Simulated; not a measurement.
# Yb2Cu2Si2, r2SCAN: a self-consistent calculation at fixed positions

Program: an electronic-structure code (development build), plane waves with its own PAW datasets. The cell matches entry 1542221 of the Crystallography Open Database, at 0.988 times its volume per atom.

## Input

Lengths are in Å, energies in eV and positions fractional. Keys for the starting density, mixing and convergence are left out.

```yaml
crystal:
  lattice:
    - [4.1130119, 0.0, 0.0]
    - [-2.05650595, 3.5619679, 0.0]
    - [0.0, 0.0, 7.12058961]
  atoms:
    - { symbol: Yb, position: [0.0, 0.0, 0.0] }
    - { symbol: Yb, position: [0.0, 0.0, 0.5] }
    - { symbol: Cu, position: [0.3333, 0.6667, 0.25] }
    - { symbol: Cu, position: [0.6666, 0.3333, 0.75] }
    - { symbol: Si, position: [0.3333, 0.6667, 0.75] }
    - { symbol: Si, position: [0.6666, 0.3333, 0.25] }
kpoints:
  mp_grid: { grid: [5, 5, 3], shift: [0.0, 0.0, 0.0] }
magnetization:
  spin_polarized: false
scf:
  occupations: { method: fermi_dirac }
  lower_state_search: standard
hamiltonian:
  pseudopotentials: { kind: paw }
  xc: r2scan
basis:
  ecutwfc: 500
```

## Result

- Free energy: -42155.6358 eV per cell, -7025.9393 eV per atom (its zero depends on the PAW datasets)
- Energy extrapolated to zero smearing: -42155.4760 eV per cell
- Valence electrons: 94
- k-points at the start of the run: 18
- Spin: not polarised

Electrons near each atom are the smooth valence density's integral over a sphere (radii in Å: Yb 1.40, Cu 1.40, Si 1.40). The spheres may overlap, only waves up to 11 Å⁻¹ are summed, and the values aren't ionic charges.

| Atom | Electrons |
|---|---|
| Yb 1 | 22.09 |
| Yb 2 | 22.09 |
| Cu 3 | 18.85 |
| Cu 4 | 18.85 |
| Si 5 | 3.54 |
| Si 6 | 3.54 |

Long-wave Fourier components of the smooth valence density, as its integral over the cell times exp(-iG·r), in electrons:

| h k l | d, Å | Re | Im |
|---|---|---|---|
| 1 0 0 | 3.562 | 18.7 | -0.01 |
| 1 -1 0 | 3.562 | 18.7 | -0.01 |
| 0 1 0 | 3.562 | 18.7 | 0.00 |
| 0 0 2 | 3.560 | 1.40 | 0.00 |
| 1 0 1 | 3.186 | -23.7 | -0.01 |
| 1 0 -1 | 3.186 | 23.7 | 0.01 |
| 1 -1 1 | 3.186 | 23.7 | 0.01 |
| 1 -1 -1 | 3.186 | -23.7 | -0.01 |
| 0 1 1 | 3.186 | 23.7 | 0.00 |
| 0 1 -1 | 3.186 | -23.7 | 0.00 |
| 1 0 2 | 2.518 | 43.1 | 0.00 |
| 1 0 -2 | 2.518 | 43.1 | 0.00 |
| 1 -1 2 | 2.518 | 43.1 | 0.00 |
| 1 -1 -2 | 2.518 | 43.1 | 0.00 |

This state isn't known to be the ground state.
